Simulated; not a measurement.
# CdPb2Mg2, HSE06: a self-consistent calculation at fixed positions

Program: an electronic-structure code (development build), plane waves with its own PAW datasets. The cell is a known structure type with other elements put in, then strained and with its atoms displaced. It was generated, and needn't be a real material.

## Input

Lengths are in Å, energies in eV and positions fractional. Keys for the starting density, mixing and convergence are left out.

```yaml
crystal:
  lattice:
    - [2.176624, 3.984698, -0.071509]
    - [-2.191581, 3.993333, 0.057865]
    - [-0.209298, -0.012743, 7.551848]
  atoms:
    - { symbol: Cd, position: [0.057168, 0.964392, 0.990419] }
    - { symbol: Pb, position: [0.616312, 0.729525, 0.218489] }
    - { symbol: Pb, position: [0.393082, 0.245713, 0.736856] }
    - { symbol: Mg, position: [0.724295, 0.70824, 0.617487] }
    - { symbol: Mg, position: [0.309442, 0.357449, 0.365831] }
kpoints:
  mp_grid: { grid: [3, 3, 2], shift: [0, 0, 0] }
magnetization:
  spin_polarized: false
scf:
  occupations: { method: fermi_dirac }
hamiltonian:
  pseudopotentials: { kind: paw }
  xc: hse06
basis:
  ecutwfc: 420
```

## Result

The hybrid ran on the mesh above. Its free energy and density were then corrected to a 5×5×3 mesh, by adding the change that a PBE run showed between the two meshes.

- Free energy: -35924.1325 eV per cell, -7184.8265 eV per atom (its zero depends on the PAW datasets)
- Valence electrons: 68
- k-points at the start of the run: 10
- Spin: not polarised

Electrons near each atom are the smooth valence density's integral over a sphere (radii in Å: Cd 1.40, Pb 1.40, Mg 1.40). The spheres may overlap, only waves up to 11 Å⁻¹ are summed, and the values aren't ionic charges.

| Atom | Electrons |
|---|---|
| Cd 1 | 18.65 |
| Pb 2 | 12.19 |
| Pb 3 | 12.28 |
| Mg 4 | 9.23 |
| Mg 5 | 9.01 |

Long-wave Fourier components of the smooth valence density, as its integral over the cell times exp(-iG·r), in electrons:

| h k l | d, Å | Re | Im |
|---|---|---|---|
| 0 0 1 | 7.542 | 6.98 | 0.66 |
| 1 1 0 | 3.989 | -7.26 | 0.94 |
| 0 1 0 | 3.834 | 7.25 | 4.78 |
| 1 0 0 | 3.821 | -3.89 | -4.58 |
| 0 0 2 | 3.771 | -2.56 | -3.27 |
| 1 1 -1 | 3.531 | 28.4 | -4.32 |
| 1 1 1 | 3.521 | 15.1 | -7.73 |
| 0 1 1 | 3.487 | 26.1 | 8.60 |
| 1 0 -1 | 3.482 | 14.6 | -6.04 |
| 0 1 -1 | 3.353 | 11.1 | -0.22 |
| 1 0 1 | 3.340 | 16.3 | -2.74 |
| 1 0 -2 | 2.757 | 7.35 | -6.00 |
| 0 1 2 | 2.756 | 26.1 | 3.74 |
| 1 1 -2 | 2.745 | 29.7 | -9.10 |

This state isn't known to be the ground state.
